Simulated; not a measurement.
# Ru4Th2, PBE: a self-consistent calculation at fixed positions

Program: an electronic-structure code (development build), plane waves with its own PAW datasets. The cell is strained, with displaced atoms. It was generated, and needn't be a real material.

## Input

Lengths are in Å, energies in eV and positions fractional. Keys for the starting density, mixing and convergence are left out.

```yaml
crystal:
  lattice:
    - [0.029569, 3.885074, 3.966722]
    - [3.96484, 0.078252, 3.918039]
    - [3.956534, 3.828085, 0.086558]
  atoms:
    - { symbol: Ru, position: [0.661935, 0.597513, 0.601176] }
    - { symbol: Ru, position: [0.048678, 0.677934, 0.628191] }
    - { symbol: Ru, position: [0.596221, 0.674568, 0.121931] }
    - { symbol: Ru, position: [0.639401, 0.108066, 0.67334] }
    - { symbol: Th, position: [0.995756, 0.038183, 0.007019] }
    - { symbol: Th, position: [0.301607, 0.266858, 0.220304] }
kpoints:
  mp_grid: { grid: [4, 4, 4], shift: [0.0, 0.5, 0.0] }
magnetization:
  spin_polarized: false
scf:
  occupations: { method: fermi_dirac }
  lower_state_search: "off"
hamiltonian:
  pseudopotentials: { kind: paw }
  xc: pbe
basis:
  ecutwfc: 420
```

## Result

- Free energy: -49982.6770 eV per cell, -8330.4462 eV per atom (its zero depends on the PAW datasets)
- Energy extrapolated to zero smearing: -49982.5634 eV per cell
- Valence electrons: 88
- k-points at the start of the run: 32
- Spin: not polarised

Electrons near each atom are the smooth valence density's integral over a sphere (radii in Å: Ru 1.40, Th 1.40). The spheres may overlap, only waves up to 11 Å⁻¹ are summed, and the values aren't ionic charges.

| Atom | Electrons |
|---|---|
| Ru 1 | 15.26 |
| Ru 2 | 15.36 |
| Ru 3 | 15.32 |
| Ru 4 | 15.45 |
| Th 5 | 8.71 |
| Th 6 | 8.68 |

Long-wave Fourier components of the smooth valence density, as its integral over the cell times exp(-iG·r), in electrons:

| h k l | d, Å | Re | Im |
|---|---|---|---|
| 1 1 1 | 4.563 | -12.1 | -9.23 |
| 1 0 0 | 4.518 | -8.37 | 17.4 |
| 0 1 0 | 4.440 | -5.78 | 13.3 |
| 0 0 1 | 4.428 | -7.35 | 11.8 |
| 0 1 1 | 3.946 | 5.22 | -1.64 |
| 1 1 0 | 3.897 | -3.71 | 1.21 |
| 1 0 1 | 3.816 | -12.8 | 0.20 |
| 1 2 1 | 2.786 | 5.28 | -8.91 |
| 2 1 1 | 2.775 | 6.72 | -9.03 |
| 1 0 -1 | 2.760 | 6.15 | -8.48 |
| 1 1 2 | 2.750 | 4.72 | -6.41 |
| 1 -1 0 | 2.736 | 7.02 | -3.87 |
| 0 1 -1 | 2.680 | 6.32 | -4.51 |
| 1 2 2 | 2.387 | 9.54 | -13.6 |

This state isn't known to be the ground state.
